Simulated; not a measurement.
# O6Co2Ba2, HSE06: a self-consistent calculation at fixed positions

Program: an electronic-structure code (development build), plane waves with its own PAW datasets. The cell is strained, with displaced atoms. It was generated, and needn't be a real material.

## Input

Lengths are in Å, energies in eV and positions fractional. Keys for the starting density, mixing and convergence are left out.

```yaml
crystal:
  lattice:
    - [2.98969, 5.288084, -0.054283]
    - [-2.678681, 5.108523, 0.110217]
    - [-0.138477, 0.027185, 4.740482]
  atoms:
    - { symbol: O, position: [0.308736, 0.841243, 0.48506] }
    - { symbol: O, position: [0.847266, 0.853062, 0.507245] }
    - { symbol: O, position: [0.822401, 0.310218, 0.467322] }
    - { symbol: Co, position: [0.031817, 0.989056, 0.259652] }
    - { symbol: Co, position: [0.012798, 0.028179, 0.73295] }
    - { symbol: Ba, position: [0.329002, 0.329789, 0.489136] }
    - { symbol: Ba, position: [0.666974, 0.702712, 0.035885] }
    - { symbol: O, position: [0.714493, 0.158639, 0.023282] }
    - { symbol: O, position: [0.13436, 0.130949, 0.013307] }
    - { symbol: O, position: [0.146308, 0.70669, 0.992122] }
kpoints:
  mp_grid: { grid: [2, 2, 2], shift: [0, 0, 0] }
magnetization:
  spin_polarized: false
scf:
  occupations: { method: gaussian, width: 0.1306 }
hamiltonian:
  pseudopotentials: { kind: paw }
  xc: hse06
basis:
  ecutwfc: 420
```

## Result

The hybrid ran on the mesh above. Its free energy and density were then corrected to a 4×4×4 mesh, by adding the change that a PBE run showed between the two meshes.

- Free energy: -25559.9011 eV per cell, -2555.9901 eV per atom (its zero depends on the PAW datasets)
- Valence electrons: 90
- k-points at the start of the run: 8
- Spin: not polarised

Electrons near each atom are the smooth valence density's integral over a sphere (radii in Å: O 0.95, Co 1.39, Ba 1.40). The spheres may overlap, only waves up to 11 Å⁻¹ are summed, and the values aren't ionic charges.

| Atom | Electrons |
|---|---|
| O 1 | 5.72 |
| O 2 | 5.57 |
| O 3 | 5.64 |
| Co 4 | 18.71 |
| Co 5 | 17.96 |
| Ba 6 | 7.32 |
| Ba 7 | 7.34 |
| O 8 | 5.60 |
| O 9 | 5.82 |
| O 10 | 5.61 |

Long-wave Fourier components of the smooth valence density, as its integral over the cell times exp(-iG·r), in electrons:

| h k l | d, Å | Re | Im |
|---|---|---|---|
| 1 1 0 | 5.190 | 33.2 | -5.40 |
| 1 0 0 | 5.099 | 32.5 | -2.95 |
| 0 1 0 | 4.840 | 33.8 | -0.49 |
| 0 0 1 | 4.734 | -2.48 | -4.19 |
| 1 0 -1 | 3.552 | -0.20 | 0.67 |
| 1 1 1 | 3.522 | -1.69 | -1.86 |
| 0 1 1 | 3.485 | 1.47 | 1.32 |
| 1 1 -1 | 3.474 | -1.14 | -0.13 |
| 1 0 1 | 3.392 | -0.44 | 1.75 |
| 0 1 -1 | 3.292 | -2.58 | 1.35 |
| 2 1 0 | 3.036 | 22.8 | -7.58 |
| 1 2 0 | 2.873 | 21.8 | -8.82 |
| 1 -1 0 | 2.827 | 21.5 | -1.94 |
| 2 2 0 | 2.595 | 9.63 | -9.89 |

This state isn't known to be the ground state.
